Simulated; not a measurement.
# S4Bi4Cl4, a composed functional: a self-consistent calculation at fixed positions

Program: an electronic-structure code (development build), plane waves with its own PAW datasets. The cell is strained, with displaced atoms. It was generated, and needn't be a real material.

## Input

Lengths are in Å, energies in eV and positions fractional. Keys for the starting density, mixing and convergence are left out.

```yaml
crystal:
  lattice:
    - [7.693055, -0.011404, -0.239221]
    - [-0.005879, 3.977458, 0.06574]
    - [-0.308394, 0.164402, 10.062013]
  atoms:
    - { symbol: S, position: [0.810611, 0.248209, 0.955962] }
    - { symbol: S, position: [0.656039, 0.748555, 0.46031] }
    - { symbol: S, position: [0.295838, 0.284919, 0.523383] }
    - { symbol: S, position: [0.193521, 0.748154, 0.039378] }
    - { symbol: Bi, position: [0.151012, 0.29692, 0.854579] }
    - { symbol: Bi, position: [0.36572, 0.775182, 0.394977] }
    - { symbol: Bi, position: [0.649614, 0.238344, 0.646463] }
    - { symbol: Bi, position: [0.873384, 0.80711, 0.142026] }
    - { symbol: Cl, position: [0.517173, 0.262748, 0.185292] }
    - { symbol: Cl, position: [0.968397, 0.750347, 0.681775] }
    - { symbol: Cl, position: [0.061464, 0.273498, 0.313618] }
    - { symbol: Cl, position: [0.487778, 0.795095, 0.799603] }
kpoints:
  mp_grid: { grid: [3, 5, 2], shift: [0.0, 0.5, 0.0] }
magnetization:
  spin_polarized: false
scf:
  occupations: { method: cold, width: 0.0405 }
  lower_state_search: "off"
hamiltonian:
  pseudopotentials: { kind: paw }
  xc: { exchange: r2scan, correlation: pbe }
basis:
  ecutwfc: 500
```

## Result

- Free energy: -57602.1051 eV per cell, -4800.1754 eV per atom (its zero depends on the PAW datasets)
- Energy extrapolated to zero smearing: -57602.1051 eV per cell
- Valence electrons: 112
- k-points at the start of the run: 16
- Spin: not polarised

Electrons near each atom are the smooth valence density's integral over a sphere (radii in Å: S 1.32, Bi 1.40, Cl 1.28). The spheres may overlap, only waves up to 11 Å⁻¹ are summed, and the values aren't ionic charges.

| Atom | Electrons |
|---|---|
| S 1 | 5.27 |
| S 2 | 5.51 |
| S 3 | 5.51 |
| S 4 | 5.26 |
| Bi 5 | 12.52 |
| Bi 6 | 12.95 |
| Bi 7 | 12.52 |
| Bi 8 | 12.52 |
| Cl 9 | 6.19 |
| Cl 10 | 6.23 |
| Cl 11 | 6.25 |
| Cl 12 | 6.24 |

Long-wave Fourier components of the smooth valence density, as its integral over the cell times exp(-iG·r), in electrons:

| h k l | d, Å | Re | Im |
|---|---|---|---|
| 0 0 1 | 10.043 | -2.96 | 2.33 |
| 1 0 0 | 7.682 | -0.90 | -2.22 |
| 1 0 -1 | 6.292 | 21.2 | 2.97 |
| 1 0 1 | 5.928 | 17.6 | 0.73 |
| 0 0 2 | 5.022 | -5.13 | 0.02 |
| 1 0 -2 | 4.327 | -30.0 | -1.65 |
| 1 0 2 | 4.090 | 23.9 | -5.84 |
| 0 1 0 | 3.976 | 2.30 | -0.35 |
| 2 0 0 | 3.841 | -0.39 | -2.03 |
| 0 1 1 | 3.739 | 14.1 | -5.26 |
| 2 0 -1 | 3.664 | -18.9 | 3.14 |
| 0 1 -1 | 3.656 | -13.7 | 0.80 |
| 1 -1 0 | 3.533 | -1.42 | 5.00 |
| 1 1 0 | 3.529 | -2.32 | 4.36 |

This state isn't known to be the ground state.
